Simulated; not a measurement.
# InNiY2O5, PBE: a self-consistent calculation at fixed positions

Program: an electronic-structure code (development build), plane waves with its own PAW datasets. The cell is a known structure type with other elements put in, then strained and with its atoms displaced. It was generated, and needn't be a real material.

## Input

Lengths are in Å, energies in eV and positions fractional. Keys for the starting density, mixing and convergence are left out.

```yaml
crystal:
  lattice:
    - [0.21071, 5.821439, 0.172797]
    - [3.708107, 0.137505, -0.078414]
    - [2.07738, 2.809822, -5.275019]
  atoms:
    - { symbol: In, position: [0.008907, 0.970067, 0.996821] }
    - { symbol: Ni, position: [0.492121, 0.497598, 0.987635] }
    - { symbol: "Y", position: [0.732941, 0.193062, 0.56134] }
    - { symbol: "Y", position: [0.288727, 0.781211, 0.390498] }
    - { symbol: O, position: [0.119698, 0.406397, 0.257851] }
    - { symbol: O, position: [0.579704, 0.276675, 0.30071] }
    - { symbol: O, position: [0.936025, 0.642573, 0.702185] }
    - { symbol: O, position: [0.418765, 0.638394, 0.659911] }
    - { symbol: O, position: [0.51262, 0.941139, 0.986237] }
kpoints:
  mp_grid: { grid: [4, 5, 4], shift: [0.0, 0.5, 0.0] }
magnetization:
  spin_polarized: true
  magnetic_field: -96.47
scf:
  occupations: { method: fermi_dirac }
hamiltonian:
  pseudopotentials: { kind: paw }
  xc: pbe
basis:
  ecutwfc: 420
```

## Result

- Free energy: -21977.1327 eV per cell, -2441.9036 eV per atom (its zero depends on the PAW datasets)
- Energy extrapolated to zero smearing: -21977.0749 eV per cell
- Valence electrons: 83
- k-points at the start of the run: 42
- Spin: collinear
- Total spin moment of the cell: about -1.5 μB

Electrons near each atom are the smooth valence density's integral over a sphere (radii in Å: In 1.40, Ni 1.38, Y 1.40, O 0.95). The spheres may overlap, only waves up to 11 Å⁻¹ are summed, and the values aren't ionic charges. The spin moments are the program's own, from other spheres that don't overlap.

| Atom | Electrons | Spin moment, μB |
|---|---|---|
| In 1 | 11.25 | -0.02 |
| Ni 2 | 18.46 | -0.97 |
| Y 3 | 9.13 | -0.01 |
| Y 4 | 9.41 | -0.01 |
| O 5 | 5.70 | -0.10 |
| O 6 | 5.67 | -0.08 |
| O 7 | 5.65 | -0.08 |
| O 8 | 5.67 | -0.07 |
| O 9 | 5.87 | -0.04 |

Long-wave Fourier components of the smooth valence density, as its integral over the cell times exp(-iG·r), in electrons:

| h k l | d, Å | Re | Im |
|---|---|---|---|
| 0 0 1 | 5.311 | 11.5 | -1.03 |
| 1 0 0 | 5.234 | -14.6 | -2.44 |
| 1 0 1 | 4.959 | -15.2 | -1.30 |
| 0 1 1 | 3.544 | -9.61 | 0.99 |
| 0 1 0 | 3.443 | -9.26 | 3.44 |
| 1 1 1 | 3.230 | 7.62 | 0.19 |
| 1 0 -1 | 3.112 | -0.51 | -1.98 |
| 1 -1 0 | 3.017 | 3.26 | 2.42 |
| 1 0 2 | 2.940 | -5.90 | -1.40 |
| 2 0 1 | 2.900 | 17.6 | 2.25 |
| 1 1 2 | 2.766 | 24.4 | -0.23 |
| 1 1 0 | 2.753 | 23.0 | 5.20 |
| 1 -1 -1 | 2.707 | 23.7 | -4.57 |
| 0 0 2 | 2.655 | 14.8 | 1.02 |

This state isn't known to be the ground state.
